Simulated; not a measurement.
# Mg2Co2I2, a composed functional: a self-consistent calculation at fixed positions

Program: an electronic-structure code (development build), plane waves with its own PAW datasets. The cell is a known structure type with other elements put in, at an estimated volume. It was generated, and needn't be a real material.

## Input

Lengths are in Å, energies in eV and positions fractional. Keys for the starting density, mixing and convergence are left out.

```yaml
crystal:
  lattice:
    - [3.970366, 0.0, 0.0]
    - [0.0, 3.970366, 0.0]
    - [0.0, 0.0, 9.010017]
  atoms:
    - { symbol: Mg, position: [0.0, 0.0, 0.0] }
    - { symbol: Mg, position: [0.5, 0.5, 0.0] }
    - { symbol: Co, position: [0.0, 0.5, 0.1311] }
    - { symbol: Co, position: [0.5, 0.0, 0.8689] }
    - { symbol: I, position: [0.0, 0.5, 0.6699] }
    - { symbol: I, position: [0.5, 0.0, 0.3301] }
kpoints:
  mp_grid: { grid: [5, 5, 2], shift: [0.0, 0.0, 0.5] }
magnetization:
  spin_polarized: false
scf:
  occupations: { method: fermi_dirac }
  lower_state_search: "off"
hamiltonian:
  pseudopotentials: { kind: paw }
  xc: { exchange: { slater: 0.1, rpbe: 0.9 }, correlation: pbe }
basis:
  ecutwfc: 420
```

## Result

- Free energy: -29081.2414 eV per cell, -4846.8736 eV per atom (its zero depends on the PAW datasets)
- Energy extrapolated to zero smearing: -29081.0421 eV per cell
- Valence electrons: 88
- k-points at the start of the run: 6
- Spin: not polarised

Electrons near each atom are the smooth valence density's integral over a sphere (radii in Å: Mg 1.40, Co 1.39, I 1.40). The spheres may overlap, only waves up to 11 Å⁻¹ are summed, and the values aren't ionic charges.

| Atom | Electrons |
|---|---|
| Mg 1 | 9.56 |
| Mg 2 | 9.56 |
| Co 3 | 16.46 |
| Co 4 | 16.46 |
| I 5 | 14.98 |
| I 6 | 14.98 |

Long-wave Fourier components of the smooth valence density, as its integral over the cell times exp(-iG·r), in electrons:

| h k l | d, Å | Re | Im |
|---|---|---|---|
| 0 0 1 | 9.010 | 25.9 | 0.00 |
| 0 0 2 | 4.505 | 0.54 | 0.00 |
| 0 1 1 | 3.633 | 0.00 | -0.45 |
| 0 1 -1 | 3.633 | 0.00 | 0.45 |
| 1 0 1 | 3.633 | 0.00 | 0.45 |
| 1 0 -1 | 3.633 | 0.00 | -0.45 |
| 0 0 3 | 3.003 | 14.9 | 0.00 |
| 0 1 2 | 2.979 | 0.00 | 42.0 |
| 0 1 -2 | 2.979 | 0.00 | -42.0 |
| 1 0 2 | 2.979 | 0.00 | -42.0 |
| 1 0 -2 | 2.979 | 0.00 | 42.0 |
| 1 1 0 | 2.808 | -29.6 | 0.00 |
| 1 -1 0 | 2.808 | -29.6 | 0.00 |
| 1 1 1 | 2.680 | 5.97 | 0.00 |

This state isn't known to be the ground state.
